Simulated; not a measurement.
# Mo2Ta2N2, PBE with spin-orbit coupling: a self-consistent calculation at fixed positions

Program: an electronic-structure code (development build), plane waves with its own PAW datasets. The cell is strained, with displaced atoms. It was generated, and needn't be a real material.

## Input

Lengths are in Å, energies in eV and positions fractional. Keys for the starting density, mixing and convergence are left out.

```yaml
crystal:
  lattice:
    - [2.949602, 0.049431, 0.015371]
    - [0.049431, 3.011354, 0.014709]
    - [0.038913, 0.037239, 7.905506]
  atoms:
    - { symbol: Mo, position: [0.001184, 0.504091, 0.894436], spin: 2, spin_axis: [0.00492, 0.00471, 0.99998] }
    - { symbol: Mo, position: [0.541264, 0.976769, 0.081748], spin: 2, spin_axis: [0.00492, 0.00471, 0.99998] }
    - { symbol: Ta, position: [0.007628, 0.524812, 0.339748] }
    - { symbol: Ta, position: [0.491695, 0.003576, 0.653225] }
    - { symbol: "N", position: [0.993793, 0.513092, 0.630494] }
    - { symbol: "N", position: [0.45549, 0.997012, 0.369943] }
kpoints:
  mp_grid: { grid: [6, 6, 3], shift: [0.0, 0.5, 0.0] }
magnetization:
  noncollinear: true
  spin_orbit: true
scf:
  occupations: { method: fermi_dirac }
hamiltonian:
  pseudopotentials: { kind: paw_fr }
  xc: pbe
basis:
  ecutwfc: 420
```

## Result

- Free energy: -30595.3263 eV per cell, -5099.2210 eV per atom (its zero depends on the PAW datasets)
- Energy extrapolated to zero smearing: -30595.3061 eV per cell
- Valence electrons: 64
- k-points at the start of the run: 108
- Spin: spinor wavefunctions, with every site's spin moment under 0.01 μB

Electrons near each atom are the smooth valence density's integral over a sphere (radii in Å: Mo 1.40, Ta 1.40, N 1.02). The spheres may overlap, only waves up to 11 Å⁻¹ are summed, and the values aren't ionic charges.

| Atom | Electrons |
|---|---|
| Mo 1 | 13.31 |
| Mo 2 | 13.14 |
| Ta 3 | 11.82 |
| Ta 4 | 11.86 |
| N 5 | 5.26 |
| N 6 | 5.23 |

Long-wave Fourier components of the smooth valence density, as its integral over the cell times exp(-iG·r), in electrons:

| h k l | d, Å | Re | Im |
|---|---|---|---|
| 0 0 1 | 7.905 | 1.95 | 1.32 |
| 0 0 2 | 3.953 | 0.24 | 0.84 |
| 0 1 0 | 3.010 | 0.01 | 2.60 |
| 1 0 0 | 2.948 | 0.38 | 0.44 |
| 0 1 1 | 2.822 | 1.42 | -2.09 |
| 0 1 -1 | 2.804 | -0.94 | 2.92 |
| 1 0 1 | 2.771 | -0.02 | 4.70 |
| 1 0 -1 | 2.753 | -0.42 | 0.14 |
| 0 0 3 | 2.635 | 13.0 | 0.12 |
| 0 1 2 | 2.405 | 1.95 | -13.9 |
| 0 1 -2 | 2.384 | 1.97 | 14.0 |
| 1 0 2 | 2.374 | 0.27 | 14.8 |
| 1 0 -2 | 2.352 | -4.02 | -12.6 |
| 1 1 0 | 2.142 | -22.2 | 0.81 |

This state isn't known to be the ground state.
